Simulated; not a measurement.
# CeIr2Si2, a composed functional: a self-consistent calculation at fixed positions

Program: an electronic-structure code (development build), plane waves with its own PAW datasets. The cell is strained, with displaced atoms. It was generated, and needn't be a real material.

## Input

Lengths are in Å, energies in eV and positions fractional. Keys for the starting density, mixing and convergence are left out.

```yaml
crystal:
  lattice:
    - [0.119586, 4.151013, -0.115516]
    - [4.156199, 0.119586, 0.158263]
    - [1.941049, 2.278976, -5.161762]
  atoms:
    - { symbol: Ce, position: [0.000202, 0.050069, 0.987827] }
    - { symbol: Ir, position: [0.732459, 0.230913, 0.535571] }
    - { symbol: Ir, position: [0.24628, 0.727132, 0.502009] }
    - { symbol: Si, position: [0.368312, 0.368569, 0.225881] }
    - { symbol: Si, position: [0.659151, 0.626668, 0.720529] }
kpoints:
  mp_grid: { grid: [5, 5, 4], shift: [0.0, 0.5, 0.5] }
magnetization:
  spin_polarized: false
scf:
  occupations: { method: fermi_dirac }
  lower_state_search: "off"
hamiltonian:
  pseudopotentials: { kind: paw }
  xc:
    exchange: { pbe: { weight: 1.0, kappa: 1.079, mu: 0.2613 } }
    correlation: pbesol
basis:
  ecutwfc: 420
```

## Result

- Free energy: -31978.7940 eV per cell, -6395.7588 eV per atom (its zero depends on the PAW datasets)
- Energy extrapolated to zero smearing: -31978.6901 eV per cell
- Valence electrons: 54
- k-points at the start of the run: 50
- Spin: not polarised

Electrons near each atom are the smooth valence density's integral over a sphere (radii in Å: Ce 1.40, Ir 1.40, Si 1.40). The spheres may overlap, only waves up to 11 Å⁻¹ are summed, and the values aren't ionic charges.

| Atom | Electrons |
|---|---|
| Ce 1 | 9.36 |
| Ir 2 | 16.26 |
| Ir 3 | 16.21 |
| Si 4 | 3.62 |
| Si 5 | 4.37 |

Long-wave Fourier components of the smooth valence density, as its integral over the cell times exp(-iG·r), in electrons:

| h k l | d, Å | Re | Im |
|---|---|---|---|
| 0 0 1 | 5.165 | -19.5 | 3.95 |
| 0 1 0 | 3.953 | 3.37 | -2.22 |
| 1 0 1 | 3.924 | 2.05 | 0.35 |
| 1 0 0 | 3.768 | 3.09 | 0.13 |
| 0 1 1 | 3.744 | 6.44 | -1.96 |
| 1 1 1 | 3.021 | -13.4 | -2.51 |
| 1 -1 0 | 2.843 | -13.2 | 2.26 |
| 0 1 -1 | 2.756 | 3.18 | -2.15 |
| 1 0 2 | 2.728 | 7.76 | 0.33 |
| 1 1 0 | 2.624 | 20.0 | 2.34 |
| 1 -1 1 | 2.596 | 19.9 | -1.76 |
| 1 1 2 | 2.592 | 20.1 | -1.13 |
| 0 0 2 | 2.583 | 17.9 | -3.86 |
| 1 0 -1 | 2.574 | 6.75 | -0.07 |

This state isn't known to be the ground state.
